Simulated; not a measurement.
# Mo3Ta6, PBE: a self-consistent calculation at fixed positions

Program: an electronic-structure code (development build), plane waves with its own PAW datasets. The cell is a known structure type with other elements put in, then strained and with its atoms displaced. It was generated, and needn't be a real material.

## Input

Lengths are in Å, energies in eV and positions fractional. Keys for the starting density, mixing and convergence are left out.

```yaml
crystal:
  lattice:
    - [4.937504, -0.008523, -0.010268]
    - [-2.476133, 4.292413, 0.009522]
    - [-0.014303, 0.007057, 6.904539]
  atoms:
    - { symbol: Mo, position: [0.512248, 0.495337, 0.161572] }
    - { symbol: Mo, position: [0.994559, 0.491918, 0.836321] }
    - { symbol: Mo, position: [0.489393, 0.990828, 0.504424] }
    - { symbol: Ta, position: [0.844027, 0.177015, 0.163736] }
    - { symbol: Ta, position: [0.660218, 0.825007, 0.827778] }
    - { symbol: Ta, position: [0.83932, 0.668093, 0.497377] }
    - { symbol: Ta, position: [0.15427, 0.833897, 0.167629] }
    - { symbol: Ta, position: [0.31796, 0.153171, 0.833205] }
    - { symbol: Ta, position: [0.154783, 0.325943, 0.491855] }
kpoints:
  mp_grid: { grid: [4, 4, 3], shift: [0.0, 0.0, 0.5] }
magnetization:
  spin_polarized: false
scf:
  occupations: { method: fermi_dirac }
  lower_state_search: "off"
hamiltonian:
  pseudopotentials: { kind: paw }
  xc: pbe
basis:
  ecutwfc: 420
```

## Result

- Free energy: -74458.8687 eV per cell, -8273.2076 eV per atom (its zero depends on the PAW datasets)
- Energy extrapolated to zero smearing: -74458.7416 eV per cell
- Valence electrons: 120
- k-points at the start of the run: 26
- Spin: not polarised

Electrons near each atom are the smooth valence density's integral over a sphere (radii in Å: Mo 1.40, Ta 1.40). The spheres may overlap, only waves up to 11 Å⁻¹ are summed, and the values aren't ionic charges.

| Atom | Electrons |
|---|---|
| Mo 1 | 13.00 |
| Mo 2 | 12.99 |
| Mo 3 | 12.99 |
| Ta 4 | 11.60 |
| Ta 5 | 11.57 |
| Ta 6 | 11.60 |
| Ta 7 | 11.61 |
| Ta 8 | 11.58 |
| Ta 9 | 11.57 |

Long-wave Fourier components of the smooth valence density, as its integral over the cell times exp(-iG·r), in electrons:

| h k l | d, Å | Re | Im |
|---|---|---|---|
| 0 0 1 | 6.904 | 0.33 | -0.07 |
| 0 1 0 | 4.288 | -0.98 | -0.05 |
| 1 -1 0 | 4.285 | -0.80 | -1.37 |
| 1 0 0 | 4.273 | 1.38 | 0.10 |
| 1 -1 -1 | 3.649 | 3.08 | 2.06 |
| 0 1 1 | 3.646 | -4.20 | 0.11 |
| 0 1 -1 | 3.639 | -2.50 | -2.12 |
| 1 0 -1 | 3.637 | 0.77 | 0.02 |
| 1 -1 1 | 3.634 | 0.70 | -3.17 |
| 1 0 1 | 3.629 | 1.62 | 1.36 |
| 0 0 2 | 3.452 | 0.44 | 0.05 |
| 1 -1 -2 | 2.695 | -0.77 | 2.04 |
| 0 1 2 | 2.692 | 1.92 | -0.44 |
| 1 0 -2 | 2.689 | -2.19 | -3.37 |

This state isn't known to be the ground state.
